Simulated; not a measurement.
# Bi2O4BrEr, PBEsol +U: a self-consistent calculation at fixed positions

Program: an electronic-structure code (development build), plane waves with its own PAW datasets. The cell is a slab in vacuum. It was generated, and needn't be a real material.

## Input

Lengths are in Å, energies in eV and positions fractional. Keys for the starting density, mixing and convergence are left out.

```yaml
crystal:
  lattice:
    - [9.433228, 0.0, 0.0]
    - [0.506922, -3.79701, 0.0]
    - [0.0, 0.0, 18.99932592]
  atoms:
    - { symbol: Bi, position: [0.722148, 0.487031, 0.45113626] }
    - { symbol: Bi, position: [0.268734, 0.497773, 0.4503621] }
    - { symbol: O, position: [0.843615, 0.010362, 0.44738429] }
    - { symbol: O, position: [0.833889, 0.494763, 0.5495167] }
    - { symbol: O, position: [0.140801, 0.996514, 0.45038943] }
    - { symbol: O, position: [0.135989, 0.478548, 0.55047801] }
    - { symbol: Br, position: [0.484294, 0.975529, 0.55030155] }
    - { symbol: Er, position: [0.979615, 0.977328, 0.55261571] }
kpoints:
  mp_grid: { grid: [2, 5, 1], shift: [0.0, 0.0, 0.0] }
magnetization:
  spin_polarized: false
scf:
  occupations: { method: fermi_dirac, width: 0.0135 }
hamiltonian:
  pseudopotentials: { kind: paw }
  xc: pbesol
  hubbard:
    projectors: all-electron-ortho-atomic
    sites: [{ species: Er, l: f, u: 6.21, j: 0.9 }]
efield:
  axis: 3
  dipole_correction: true
basis:
  ecutwfc: 420
```

## Result

- Free energy: -41433.4015 eV per cell, -5179.1752 eV per atom (its zero depends on the PAW datasets)
- Energy extrapolated to zero smearing: -41433.3978 eV per cell
- Valence electrons: 83
- k-points at the start of the run: 6
- Spin: not polarised

Electrons near each atom are the smooth valence density's integral over a sphere (radii in Å: Bi 1.40, O 0.95, Br 1.40, Er 1.40). The spheres may overlap, only waves up to 11 Å⁻¹ are summed, and the values aren't ionic charges.

| Atom | Electrons |
|---|---|
| Bi 1 | 12.81 |
| Bi 2 | 12.67 |
| O 3 | 5.62 |
| O 4 | 5.59 |
| O 5 | 5.55 |
| O 6 | 5.52 |
| Br 7 | 5.95 |
| Er 8 | 19.95 |

Eigenvalues of the Hubbard occupation matrices (for one spin):

- Er 8 4f: 0.04 0.69 1.00 1.00 1.00 1.00 1.00

Long-wave Fourier components of the smooth valence density, as its integral over the cell times exp(-iG·r), in electrons:

| h k l | d, Å | Re | Im |
|---|---|---|---|
| 0 0 1 | 18.999 | -77.7 | 0.22 |
| 0 0 2 | 9.500 | 63.2 | -0.53 |
| 1 0 0 | 9.350 | 23.9 | 2.85 |
| 1 0 1 | 8.389 | -23.2 | 2.82 |
| 1 0 -1 | 8.389 | -21.8 | -8.18 |
| 1 0 2 | 6.664 | 19.9 | -8.03 |
| 1 0 -2 | 6.664 | 17.3 | 12.4 |
| 0 0 3 | 6.333 | -42.5 | 0.92 |
| 1 0 3 | 5.244 | -14.4 | 12.1 |
| 1 0 -3 | 5.244 | -10.8 | -15.1 |
| 0 0 4 | 4.750 | 19.6 | -1.27 |
| 2 0 0 | 4.675 | -5.50 | 3.27 |
| 2 0 1 | 4.540 | 3.37 | 10.0 |
| 2 0 -1 | 4.540 | 7.04 | -16.1 |

This state isn't known to be the ground state.
